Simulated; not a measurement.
# Pt4Pb4Ca4, PBE: a self-consistent calculation at fixed positions

Program: an electronic-structure code (development build), plane waves with its own PAW datasets. The cell is a known structure type with other elements put in, then strained and with its atoms displaced. It was generated, and needn't be a real material.

## Input

Lengths are in Å, energies in eV and positions fractional. Keys for the starting density, mixing and convergence are left out.

```yaml
crystal:
  lattice:
    - [7.561185, -0.046613, -0.187834]
    - [-0.027994, 4.470466, 0.150245]
    - [-0.215596, 0.287156, 8.916965]
  atoms:
    - { symbol: Pt, position: [0.271253, 0.24473, 0.377766] }
    - { symbol: Pt, position: [0.211798, 0.767825, 0.893662] }
    - { symbol: Pt, position: [0.775231, 0.233093, 0.145113] }
    - { symbol: Pt, position: [0.712629, 0.744545, 0.616414] }
    - { symbol: Pb, position: [0.201721, 0.265592, 0.056312] }
    - { symbol: Pb, position: [0.356907, 0.812554, 0.560989] }
    - { symbol: Pb, position: [0.62846, 0.239273, 0.435641] }
    - { symbol: Pb, position: [0.878218, 0.735087, 0.943107] }
    - { symbol: Ca, position: [0.059037, 0.232651, 0.686763] }
    - { symbol: Ca, position: [0.490951, 0.739026, 0.185575] }
    - { symbol: Ca, position: [0.508909, 0.233889, 0.85443] }
    - { symbol: Ca, position: [0.991067, 0.738309, 0.335674] }
kpoints:
  mp_grid: { grid: [3, 4, 2], shift: [0.5, 0.0, 0.0] }
magnetization:
  spin_polarized: false
scf:
  occupations: { method: cold, width: 0.0717 }
  lower_state_search: "off"
hamiltonian:
  pseudopotentials: { kind: paw }
  xc: pbe
basis:
  ecutwfc: 420
```

## Result

- Free energy: -104990.9880 eV per cell, -8749.2490 eV per atom (its zero depends on the PAW datasets)
- Energy extrapolated to zero smearing: -104990.9892 eV per cell
- Valence electrons: 168
- k-points at the start of the run: 14
- Spin: not polarised

Electrons near each atom are the smooth valence density's integral over a sphere (radii in Å: Pt 1.40, Pb 1.40, Ca 1.40). The spheres may overlap, only waves up to 11 Å⁻¹ are summed, and the values aren't ionic charges.

| Atom | Electrons |
|---|---|
| Pt 1 | 17.07 |
| Pt 2 | 17.13 |
| Pt 3 | 16.88 |
| Pt 4 | 16.91 |
| Pb 5 | 12.22 |
| Pb 6 | 12.23 |
| Pb 7 | 12.17 |
| Pb 8 | 12.11 |
| Ca 9 | 8.43 |
| Ca 10 | 8.45 |
| Ca 11 | 8.41 |
| Ca 12 | 8.39 |

Long-wave Fourier components of the smooth valence density, as its integral over the cell times exp(-iG·r), in electrons:

| h k l | d, Å | Re | Im |
|---|---|---|---|
| 0 0 1 | 8.894 | 0.20 | -4.16 |
| 1 0 0 | 7.554 | -3.75 | -6.76 |
| 1 0 -1 | 5.900 | 15.3 | -6.40 |
| 1 0 1 | 5.625 | 21.2 | -1.14 |
| 0 1 0 | 4.463 | 6.26 | -0.73 |
| 0 0 2 | 4.447 | 16.2 | 3.45 |
| 0 1 1 | 4.098 | -31.1 | 2.64 |
| 1 0 -2 | 3.916 | -31.5 | -10.4 |
| 0 1 -1 | 3.889 | 23.5 | -2.23 |
| 1 -1 0 | 3.860 | 1.15 | -8.39 |
| 1 1 0 | 3.826 | -6.93 | 1.90 |
| 2 0 0 | 3.777 | -33.5 | -4.45 |
| 1 0 2 | 3.754 | 25.2 | -1.92 |
| 1 -1 -1 | 3.651 | -12.6 | -4.80 |

This state isn't known to be the ground state.
